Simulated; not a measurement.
# Tl, r2SCAN: a self-consistent calculation at fixed positions

Program: an electronic-structure code (development build), plane waves with its own PAW datasets. The system is an isolated atom, molecule or cluster in a periodic box.

## Input

Lengths are in Å, energies in eV and positions fractional. Keys for the starting density, mixing and convergence are left out.

```yaml
crystal:
  lattice:
    - [9.650407, 0.0, 0.0]
    - [0.0, 9.650407, 0.0]
    - [0.0, 0.0, 9.650407]
  atoms:
    - { symbol: Tl, position: [0.5, 0.5, 0.5], spin: 1.0 }
kpoints:
  mp_grid: { grid: [1, 1, 1], shift: [0.0, 0.0, 0.0] }
magnetization:
  spin_polarized: true
scf:
  occupations: { method: fermi_dirac }
hamiltonian:
  pseudopotentials: { kind: paw }
  xc: r2scan
basis:
  ecutwfc: 500
```

## Result

- Free energy: -11456.5042 eV per cell, -11456.5042 eV per atom (its zero depends on the PAW datasets)
- Energy extrapolated to zero smearing: -11456.4780 eV per cell
- Valence electrons: 13
- k-points at the start of the run: 1 (the crystal's symmetry wasn't imposed)
- Spin: collinear
- Total spin moment of the cell: about 1.0 μB

Electrons near each atom are the smooth valence density's integral over a sphere (radii in Å: Tl 1.40). The spheres may overlap, only waves up to 11 Å⁻¹ are summed, and the values aren't ionic charges. The spin moments are the program's own, from other spheres that don't overlap.

| Atom | Electrons | Spin moment, μB |
|---|---|---|
| Tl 1 | 11.15 | 0.99 |

Long-wave Fourier components of the smooth valence density, as its integral over the cell times exp(-iG·r), in electrons:

| h k l | d, Å | Re | Im |
|---|---|---|---|
| 0 0 1 | 9.650 | -12.1 | 0.00 |
| 0 1 0 | 9.650 | -12.1 | 0.00 |
| 1 0 0 | 9.650 | -12.1 | 0.00 |
| 0 1 1 | 6.824 | 11.4 | 0.00 |
| 0 1 -1 | 6.824 | 11.1 | 0.00 |
| 1 0 1 | 6.824 | 11.1 | 0.00 |
| 1 0 -1 | 6.824 | 11.4 | 0.00 |
| 1 1 0 | 6.824 | 11.4 | 0.00 |
| 1 -1 0 | 6.824 | 11.1 | 0.00 |
| 1 1 1 | 5.572 | -10.6 | 0.00 |
| 1 1 -1 | 5.572 | -10.6 | 0.00 |
| 1 -1 1 | 5.572 | -10.1 | 0.00 |
| 1 -1 -1 | 5.572 | -10.6 | 0.00 |
| 0 0 2 | 4.825 | 9.85 | 0.00 |

This state isn't known to be the ground state.
